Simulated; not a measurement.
# CsCdN3O6, a composed functional: a self-consistent calculation at fixed positions

Program: an electronic-structure code (development build), plane waves with its own PAW datasets. The cell is a slab in vacuum. It was generated, and needn't be a real material.

## Input

Lengths are in Å, energies in eV and positions fractional. Keys for the starting density, mixing and convergence are left out.

```yaml
crystal:
  lattice:
    - [5.62264, 0.0, 0.0]
    - [-0.073972, -5.597354, 0.0]
    - [0.0, 0.0, 21.13191657]
  atoms:
    - { symbol: Cs, position: [0.013028, 0.992194, 0.59776483] }
    - { symbol: Cd, position: [0.505852, 0.496213, 0.46778451] }
    - { symbol: "N", position: [0.005339, 0.496293, 0.46891372] }
    - { symbol: "N", position: [0.507971, 0.489467, 0.59671866] }
    - { symbol: "N", position: [0.507297, 0.994357, 0.46780313] }
    - { symbol: O, position: [0.004368, 0.49943, 0.40223517] }
    - { symbol: O, position: [0.006221, 0.496743, 0.53614562] }
    - { symbol: O, position: [0.514103, 0.229023, 0.59653939] }
    - { symbol: O, position: [0.513307, 0.750751, 0.59766549] }
    - { symbol: O, position: [0.239258, 0.991304, 0.46854895] }
    - { symbol: O, position: [0.76639, 0.994986, 0.47054894] }
kpoints:
  mp_grid: { grid: [3, 3, 1], shift: [0.5, 0.0, 0.0] }
magnetization:
  spin_polarized: false
scf:
  occupations: { method: gaussian, width: 0.0349 }
  lower_state_search: "off"
hamiltonian:
  pseudopotentials: { kind: paw }
  xc: { exchange: { rpw86: 0.52, b88: 0.48 }, correlation: lda }
efield:
  axis: 3
  dipole_correction: true
basis:
  ecutwfc: 420
```

## Result

- Free energy: -18745.9820 eV per cell, -1704.1802 eV per atom (its zero depends on the PAW datasets)
- Energy extrapolated to zero smearing: -18745.9719 eV per cell
- Valence electrons: 80
- k-points at the start of the run: 5
- Spin: not polarised

Electrons near each atom are the smooth valence density's integral over a sphere (radii in Å: Cs 1.40, Cd 1.40, N 1.02, O 0.95). The spheres may overlap, only waves up to 11 Å⁻¹ are summed, and the values aren't ionic charges.

| Atom | Electrons |
|---|---|
| Cs 1 | 6.69 |
| Cd 2 | 18.48 |
| N 3 | 4.99 |
| N 4 | 4.85 |
| N 5 | 4.78 |
| O 6 | 5.50 |
| O 7 | 5.55 |
| O 8 | 5.50 |
| O 9 | 5.49 |
| O 10 | 5.43 |
| O 11 | 5.48 |

Long-wave Fourier components of the smooth valence density, as its integral over the cell times exp(-iG·r), in electrons:

| h k l | d, Å | Re | Im |
|---|---|---|---|
| 0 0 1 | 21.132 | -72.5 | 4.35 |
| 0 0 2 | 10.566 | 53.0 | -4.53 |
| 0 0 3 | 7.044 | -28.9 | -1.25 |
| 1 0 0 | 5.622 | -14.6 | 0.94 |
| 0 1 0 | 5.597 | -14.6 | 0.05 |
| 1 0 1 | 5.433 | 13.4 | -4.72 |
| 1 0 -1 | 5.433 | 14.1 | 3.01 |
| 0 1 1 | 5.411 | 13.7 | 4.76 |
| 0 1 -1 | 5.411 | 13.8 | -4.79 |
| 0 0 4 | 5.283 | 8.42 | 11.5 |
| 1 0 2 | 4.963 | -10.7 | 5.58 |
| 1 0 -2 | 4.963 | -11.7 | -4.34 |
| 0 1 2 | 4.946 | -11.4 | -7.51 |
| 0 1 -2 | 4.946 | -11.4 | 7.38 |

This state isn't known to be the ground state.
